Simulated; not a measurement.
# In2ZnTe4, r2SCAN: a self-consistent calculation at fixed positions

Program: an electronic-structure code (development build), plane waves with its own PAW datasets. The cell is strained, with displaced atoms. It was generated, and needn't be a real material.

## Input

Lengths are in Å, energies in eV and positions fractional. Keys for the starting density, mixing and convergence are left out.

```yaml
crystal:
  lattice:
    - [-0.083653, 5.993991, -0.093703]
    - [5.820715, -0.083653, 0.023844]
    - [2.844695, 3.048841, -5.983167]
  atoms:
    - { symbol: In, position: [0.539084, 0.492279, 0.00663] }
    - { symbol: In, position: [0.767102, 0.276924, 0.487077] }
    - { symbol: Zn, position: [0.011855, 0.002106, 0.975405] }
    - { symbol: Te, position: [0.344445, 0.341295, 0.777362] }
    - { symbol: Te, position: [0.654306, 0.135542, 0.234734] }
    - { symbol: Te, position: [0.880063, 0.843031, 0.750588] }
    - { symbol: Te, position: [0.140768, 0.622779, 0.258826] }
kpoints:
  mp_grid: { grid: [4, 4, 3], shift: [0.5, 0.0, 0.5] }
magnetization:
  spin_polarized: false
scf:
  occupations: { method: fermi_dirac }
  lower_state_search: "off"
hamiltonian:
  pseudopotentials: { kind: paw }
  xc: r2scan
basis:
  ecutwfc: 500
```

## Result

- Free energy: -42528.2730 eV per cell, -6075.4676 eV per atom (its zero depends on the PAW datasets)
- Energy extrapolated to zero smearing: -42528.2729 eV per cell
- Valence electrons: 102
- k-points at the start of the run: 24
- Spin: not polarised

Electrons near each atom are the smooth valence density's integral over a sphere (radii in Å: In 1.40, Zn 1.40, Te 1.40). The spheres may overlap, only waves up to 11 Å⁻¹ are summed, and the values aren't ionic charges.

| Atom | Electrons |
|---|---|
| In 1 | 11.95 |
| In 2 | 11.77 |
| Zn 3 | 11.61 |
| Te 4 | 14.37 |
| Te 5 | 14.43 |
| Te 6 | 14.43 |
| Te 7 | 14.36 |

Long-wave Fourier components of the smooth valence density, as the integral over the cell of the density times exp(-iG·r), in electrons:

| h k l | d, Å | Re | Im |
|---|---|---|---|
| 0 0 1 | 5.946 | 13.5 | 0.18 |
| 1 0 1 | 5.418 | 0.01 | -5.51 |
| 1 0 0 | 5.284 | 4.47 | 10.9 |
| 0 1 0 | 5.242 | -2.46 | -11.7 |
| 0 1 1 | 5.211 | 0.13 | 9.47 |
| 1 -1 0 | 4.234 | 9.04 | -4.18 |
| 1 1 1 | 4.116 | 9.66 | -7.85 |
| 1 -1 1 | 3.494 | 32.0 | 41.2 |
| 1 1 2 | 3.410 | 24.8 | -42.8 |
| 1 -1 -1 | 3.405 | 21.6 | -45.3 |
| 1 1 0 | 3.359 | 22.5 | 35.4 |
| 1 0 2 | 3.354 | 2.91 | 13.4 |
| 0 1 -1 | 3.287 | 3.43 | 2.20 |
| 0 1 2 | 3.265 | 1.06 | -8.94 |

This state isn't known to be the ground state.
